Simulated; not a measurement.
# Na2As4Sn2Cs4, PBEsol: a self-consistent calculation at fixed positions

Program: an electronic-structure code (development build), plane waves with its own PAW datasets. The cell is a known structure type with other elements put in, at an estimated volume, with no exact symmetry. It was generated, and needn't be a real material.

## Input

Lengths are in Å, energies in eV and positions fractional. Keys for the starting density, mixing and convergence are left out.

```yaml
crystal:
  lattice:
    - [-0.04450292, 0.02863495, 7.0578941]
    - [7.2366808, -0.01457464, -0.04442372]
    - [3.62413687, 8.24507284, -3.51888808]
  atoms:
    - { symbol: Na, position: [0.24743, 0.006803, 0.011882] }
    - { symbol: Na, position: [0.765408, 0.987323, 0.016979] }
    - { symbol: As, position: [0.603137, 0.619884, 0.20882] }
    - { symbol: As, position: [0.400783, 0.398273, 0.792593] }
    - { symbol: As, position: [0.899612, 0.815422, 0.801636] }
    - { symbol: As, position: [0.085378, 0.175901, 0.206902] }
    - { symbol: Sn, position: [0.76827, 0.501186, 0.01303] }
    - { symbol: Sn, position: [0.258382, 0.506388, 0.988625] }
    - { symbol: Cs, position: [0.810468, 0.419893, 0.644786] }
    - { symbol: Cs, position: [0.17665, 0.566677, 0.349331] }
    - { symbol: Cs, position: [0.680741, 0.058454, 0.352412] }
    - { symbol: Cs, position: [0.317779, 0.934776, 0.637347] }
kpoints:
  mp_grid: { grid: [3, 3, 2], shift: [0.5, 0.5, 0.5] }
magnetization:
  spin_polarized: false
scf:
  occupations: { method: fermi_dirac, width: 0.0652 }
  lower_state_search: "off"
hamiltonian:
  pseudopotentials: { kind: paw }
  xc: pbesol
basis:
  ecutwfc: 420
```

## Result

- Free energy: -56451.0699 eV per cell, -4704.2558 eV per atom (its zero depends on the PAW datasets)
- Energy extrapolated to zero smearing: -56451.0294 eV per cell
- Valence electrons: 142
- k-points at the start of the run: 9
- Spin: not polarised

Electrons near each atom are the smooth valence density's integral over a sphere (radii in Å: Na 1.40, As 1.40, Sn 1.40, Cs 1.40). The spheres may overlap, only waves up to 11 Å⁻¹ are summed, and the values aren't ionic charges.

| Atom | Electrons |
|---|---|
| Na 1 | 8.24 |
| Na 2 | 8.26 |
| As 3 | 13.89 |
| As 4 | 13.90 |
| As 5 | 13.90 |
| As 6 | 13.91 |
| Sn 7 | 12.14 |
| Sn 8 | 12.13 |
| Cs 9 | 6.69 |
| Cs 10 | 6.69 |
| Cs 11 | 6.69 |
| Cs 12 | 6.69 |

Long-wave Fourier components of the smooth valence density, as its integral over the cell times exp(-iG·r), in electrons:

| h k l | d, Å | Re | Im |
|---|---|---|---|
| 0 0 1 | 8.266 | 39.8 | -2.42 |
| 0 1 0 | 6.639 | -17.1 | 2.16 |
| 0 1 1 | 6.620 | -16.7 | -1.11 |
| 1 0 0 | 6.509 | 2.35 | 1.45 |
| 1 0 -1 | 6.472 | -0.28 | 2.19 |
| 1 -1 -1 | 5.084 | -0.42 | 0.08 |
| 1 1 0 | 5.021 | 1.95 | -0.63 |
| 0 1 -1 | 4.393 | -2.53 | 4.48 |
| 0 1 2 | 4.376 | -2.63 | -2.77 |
| 1 0 1 | 4.360 | 5.30 | -0.89 |
| 1 -1 0 | 4.347 | 31.1 | 1.62 |
| 1 0 -2 | 4.327 | -1.89 | -1.39 |
| 1 -1 -2 | 4.314 | -26.3 | -3.92 |
| 1 1 1 | 4.297 | -31.4 | 1.90 |

This state isn't known to be the ground state.
